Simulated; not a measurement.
# La2Zn4Si2Li, PBE: a self-consistent calculation at fixed positions

Program: an electronic-structure code (development build), plane waves with its own PAW datasets. The cell is a known structure type with other elements put in, at an estimated volume. It was generated, and needn't be a real material.

## Input

Lengths are in Å, energies in eV and positions fractional. Keys for the starting density, mixing and convergence are left out.

```yaml
crystal:
  lattice:
    - [4.032498, 0.0, 0.0]
    - [2.016249, -10.244834, 0.0]
    - [0.0, 0.0, -4.25055]
  atoms:
    - { symbol: La, position: [0.16537, 0.66926, 0.0] }
    - { symbol: La, position: [0.83463, 0.33074, 0.0] }
    - { symbol: Zn, position: [0.05651, 0.88698, 0.5] }
    - { symbol: Zn, position: [0.94349, 0.11302, 0.5] }
    - { symbol: Zn, position: [0.4433, 0.1134, 0.0] }
    - { symbol: Zn, position: [0.5567, 0.8866, 0.0] }
    - { symbol: Si, position: [0.28647, 0.42706, 0.5] }
    - { symbol: Si, position: [0.71353, 0.57294, 0.5] }
    - { symbol: Li, position: [0.0, 0.0, 0.0] }
kpoints:
  mp_grid: { grid: [5, 2, 4], shift: [0.0, 0.5, 0.0] }
magnetization:
  spin_polarized: false
scf:
  occupations: { method: fermi_dirac, width: 0.0156 }
  lower_state_search: "off"
hamiltonian:
  pseudopotentials: { kind: paw }
  xc: pbe
basis:
  ecutwfc: 420
```

## Result

- Free energy: -27253.5993 eV per cell, -3028.1777 eV per atom (its zero depends on the PAW datasets)
- Energy extrapolated to zero smearing: -27253.5976 eV per cell
- Valence electrons: 81
- k-points at the start of the run: 15
- Spin: not polarised

Electrons near each atom are the smooth valence density's integral over a sphere (radii in Å: La 1.40, Zn 1.40, Si 1.40, Li 1.40). The spheres may overlap, only waves up to 11 Å⁻¹ are summed, and the values aren't ionic charges.

| Atom | Electrons |
|---|---|
| La 1 | 8.30 |
| La 2 | 8.30 |
| Zn 3 | 11.29 |
| Zn 4 | 11.29 |
| Zn 5 | 11.34 |
| Zn 6 | 11.34 |
| Si 7 | 3.31 |
| Si 8 | 3.31 |
| Li 9 | 3.65 |

Long-wave Fourier components of the smooth valence density, as its integral over the cell times exp(-iG·r), in electrons:

| h k l | d, Å | Re | Im |
|---|---|---|---|
| 0 1 0 | 10.245 | 21.7 | 0.00 |
| 0 2 0 | 5.122 | 3.94 | 0.00 |
| 0 0 1 | 4.250 | 10.8 | 0.00 |
| 1 0 0 | 3.957 | 7.33 | 0.00 |
| 1 1 0 | 3.957 | 7.33 | 0.00 |
| 0 1 1 | 3.926 | -0.06 | 0.00 |
| 0 1 -1 | 3.926 | -0.06 | 0.00 |
| 1 2 0 | 3.472 | -5.79 | 0.00 |
| 1 -1 0 | 3.472 | -5.79 | 0.00 |
| 0 3 0 | 3.415 | -7.96 | 0.00 |
| 0 2 1 | 3.271 | -4.46 | 0.00 |
| 0 2 -1 | 3.271 | -4.46 | 0.00 |
| 1 0 1 | 2.896 | -24.8 | 0.00 |
| 1 0 -1 | 2.896 | -24.8 | 0.00 |

This state isn't known to be the ground state.
